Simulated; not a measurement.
# Cu2Te2, r2SCAN: a self-consistent calculation at fixed positions

Program: an electronic-structure code (development build), plane waves with its own PAW datasets. The cell is a known structure type with other elements put in, at an estimated volume. It was generated, and needn't be a real material.

## Input

Lengths are in Å, energies in eV and positions fractional. Keys for the starting density, mixing and convergence are left out.

```yaml
crystal:
  lattice:
    - [5.68913379, 2.8445669, 2.8445669]
    - [2.8445669, 5.68913379, 2.8445669]
    - [2.8445669, 2.8445669, 5.68913379]
  atoms:
    - { symbol: Cu, position: [0.0, 0.0, 0.0], spin: 1.0 }
    - { symbol: Cu, position: [0.5, 0.5, 0.5], spin: 1.0 }
    - { symbol: Te, position: [0.25, 0.25, 0.25] }
    - { symbol: Te, position: [0.75, 0.75, 0.75] }
kpoints:
  mp_grid: { grid: [5, 5, 5], shift: [0.5, 0.5, 0.5] }
magnetization:
  spin_polarized: true
scf:
  occupations: { method: fermi_dirac }
hamiltonian:
  pseudopotentials: { kind: paw }
  xc: r2scan
basis:
  ecutwfc: 500
```

## Result

- Free energy: -27251.8405 eV per cell, -6812.9601 eV per atom (its zero depends on the PAW datasets)
- Energy extrapolated to zero smearing: -27251.7980 eV per cell
- Valence electrons: 70
- k-points at the start of the run: 19
- Spin: collinear, with every site's spin moment under 0.01 μB

Electrons near each atom are the smooth valence density's integral over a sphere (radii in Å: Cu 1.40, Te 1.40). The spheres may overlap, only waves up to 11 Å⁻¹ are summed, and the values aren't ionic charges.

| Atom | Electrons |
|---|---|
| Cu 1 | 18.25 |
| Cu 2 | 18.25 |
| Te 3 | 13.92 |
| Te 4 | 13.92 |

Long-wave Fourier components of the smooth valence density, as the integral over the cell of the density times exp(-iG·r), in electrons:

| h k l | d, Å | Re | Im |
|---|---|---|---|
| 2 2 2 | 3.285 | 10.0 | 0.00 |
| 1 0 1 | 3.285 | 10.1 | 0.00 |
| 1 1 0 | 3.285 | 10.1 | 0.00 |
| 0 1 1 | 3.285 | 10.1 | 0.00 |
| 2 1 1 | 2.845 | 46.2 | 0.00 |
| 1 1 2 | 2.845 | 46.2 | 0.00 |
| 1 2 1 | 2.845 | 46.2 | 0.00 |
| 3 2 3 | 2.011 | 35.0 | 0.00 |
| 3 3 2 | 2.011 | 35.0 | 0.00 |
| 2 3 3 | 2.011 | 35.0 | 0.00 |
| 1 0 -1 | 2.011 | 35.0 | 0.00 |
| 1 -1 0 | 2.011 | 35.0 | 0.00 |
| 0 1 -1 | 2.011 | 35.0 | 0.00 |
| 4 3 3 | 1.715 | 10.5 | 0.00 |

This state isn't known to be the ground state.
